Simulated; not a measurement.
# WCs2AlCl5, PBE: a self-consistent calculation at fixed positions

Program: an electronic-structure code (development build), plane waves with its own PAW datasets. The cell is a crystal's, with a point defect. It was generated, and needn't be a real material.

## Input

Lengths are in Å, energies in eV and positions fractional. Keys for the starting density, mixing and convergence are left out.

```yaml
crystal:
  lattice:
    - [-0.126939, 5.19046, 5.182575]
    - [5.150546, 0.01458, 5.041056]
    - [5.023379, 4.921775, 0.141747]
  atoms:
    - { symbol: W, position: [0.055573, 0.983684, 0.960852] }
    - { symbol: Cs, position: [0.250341, 0.259981, 0.232886] }
    - { symbol: Cs, position: [0.737507, 0.750365, 0.743023] }
    - { symbol: Al, position: [0.254623, 0.743501, 0.777744] }
    - { symbol: Cl, position: [0.79075, 0.236634, 0.706828] }
    - { symbol: Cl, position: [0.761261, 0.267609, 0.217573] }
    - { symbol: Cl, position: [0.2473, 0.763643, 0.207709] }
    - { symbol: Cl, position: [0.759464, 0.78501, 0.218941] }
    - { symbol: Cl, position: [0.210698, 0.254269, 0.773528] }
kpoints:
  mp_grid: { grid: [3, 3, 3], shift: [0.0, 0.0, 0.0] }
magnetization:
  spin_polarized: false
scf:
  occupations: { method: fermi_dirac, width: 0.0154 }
  lower_state_search: "off"
hamiltonian:
  pseudopotentials: { kind: paw }
  xc: pbe
basis:
  ecutwfc: 420
```

## Result

- Free energy: -27667.5517 eV per cell, -3074.1724 eV per atom (its zero depends on the PAW datasets)
- Energy extrapolated to zero smearing: -27667.5509 eV per cell
- Valence electrons: 70
- k-points at the start of the run: 14
- Spin: not polarised

Electrons near each atom are the smooth valence density's integral over a sphere (radii in Å: W 1.40, Cs 1.40, Al 1.40, Cl 1.28). The spheres may overlap, only waves up to 11 Å⁻¹ are summed, and the values aren't ionic charges.

| Atom | Electrons |
|---|---|
| W 1 | 12.68 |
| Cs 2 | 6.70 |
| Cs 3 | 6.70 |
| Al 4 | 2.20 |
| Cl 5 | 6.19 |
| Cl 6 | 6.17 |
| Cl 7 | 6.35 |
| Cl 8 | 6.21 |
| Cl 9 | 6.38 |

Long-wave Fourier components of the smooth valence density, as its integral over the cell times exp(-iG·r), in electrons:

| h k l | d, Å | Re | Im |
|---|---|---|---|
| 1 0 0 | 6.072 | 14.3 | 0.25 |
| 1 1 1 | 5.876 | 14.0 | -3.82 |
| 0 1 0 | 5.846 | 12.5 | -3.01 |
| 0 0 1 | 5.656 | 14.9 | -1.10 |
| 0 1 1 | 5.146 | 12.8 | 5.08 |
| 1 0 1 | 5.038 | 6.47 | -2.37 |
| 1 1 0 | 5.035 | 6.19 | -4.76 |
| 1 -1 0 | 3.693 | 10.9 | -0.80 |
| 2 1 1 | 3.666 | 4.57 | -3.50 |
| 1 2 1 | 3.603 | 11.6 | 4.47 |
| 1 0 -1 | 3.595 | 9.85 | -8.17 |
| 1 1 2 | 3.514 | 11.7 | -0.41 |
| 0 1 -1 | 3.466 | 4.70 | 0.20 |
| 1 -1 -1 | 3.149 | 8.17 | -8.42 |

This state isn't known to be the ground state.
